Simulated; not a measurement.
# Sb4S6, HSE06: a self-consistent calculation at fixed positions

Program: an electronic-structure code (development build), plane waves with its own PAW datasets. The cell is a known structure type with other elements put in, at an estimated volume. It was generated, and needn't be a real material.

## Input

Lengths are in Å, energies in eV and positions fractional. Keys for the starting density, mixing and convergence are left out.

```yaml
crystal:
  lattice:
    - [3.484798, 4.726814, 0.0]
    - [3.484798, -4.726814, 0.0]
    - [0.0, 0.0, -7.125979]
  atoms:
    - { symbol: Sb, position: [0.5732, 0.4268, 0.1629] }
    - { symbol: Sb, position: [0.4268, 0.5732, 0.6629] }
    - { symbol: S, position: [0.0663, 0.3873, 0.0] }
    - { symbol: S, position: [0.9337, 0.6127, 0.5] }
    - { symbol: S, position: [0.6127, 0.9337, 0.0] }
    - { symbol: S, position: [0.3873, 0.0663, 0.5] }
    - { symbol: S, position: [0.7941, 0.2059, 0.8423] }
    - { symbol: S, position: [0.2059, 0.7941, 0.3423] }
    - { symbol: Sb, position: [0.1057, 0.8943, 0.8855] }
    - { symbol: Sb, position: [0.8943, 0.1057, 0.3855] }
kpoints:
  mp_grid: { grid: [2, 2, 2], shift: [0, 0, 0] }
magnetization:
  spin_polarized: false
scf:
  occupations: { method: cold, width: 0.0881 }
hamiltonian:
  pseudopotentials: { kind: paw }
  xc: hse06
basis:
  ecutwfc: 420
```

## Result

The hybrid ran on the mesh above. Its free energy and density were then corrected to a 3×3×3 mesh, by adding the change that a PBE run showed between the two meshes.

- Free energy: -31362.5824 eV per cell, -3136.2582 eV per atom (its zero depends on the PAW datasets)
- Valence electrons: 96
- k-points at the start of the run: 6
- Spin: not polarised

Electrons near each atom are the smooth valence density's integral over a sphere (radii in Å: Sb 1.40, S 1.32). The spheres may overlap, only waves up to 11 Å⁻¹ are summed, and the values aren't ionic charges.

| Atom | Electrons |
|---|---|
| Sb 1 | 12.78 |
| Sb 2 | 12.78 |
| S 3 | 5.44 |
| S 4 | 5.44 |
| S 5 | 5.44 |
| S 6 | 5.44 |
| S 7 | 5.73 |
| S 8 | 5.73 |
| Sb 9 | 12.75 |
| Sb 10 | 12.75 |

Long-wave Fourier components of the smooth valence density, as its integral over the cell times exp(-iG·r), in electrons:

| h k l | d, Å | Re | Im |
|---|---|---|---|
| 0 1 0 | 5.610 | 1.23 | 0.00 |
| 1 0 0 | 5.610 | 1.23 | 0.00 |
| 1 -1 0 | 4.727 | 5.29 | 0.00 |
| 0 1 1 | 4.408 | -11.4 | -0.97 |
| 0 1 -1 | 4.408 | 11.4 | -0.97 |
| 1 0 1 | 4.408 | 11.4 | 0.97 |
| 1 0 -1 | 4.408 | -11.4 | 0.97 |
| 1 -1 1 | 3.939 | -4.05 | -9.09 |
| 1 -1 -1 | 3.939 | 4.05 | -9.09 |
| 0 0 2 | 3.563 | 3.97 | 7.93 |
| 1 1 0 | 3.485 | 33.3 | 0.00 |
| 0 1 2 | 3.008 | 9.28 | 28.8 |
| 0 1 -2 | 3.008 | 9.28 | -28.8 |
| 1 0 2 | 3.008 | 9.28 | 28.8 |

This state isn't known to be the ground state.
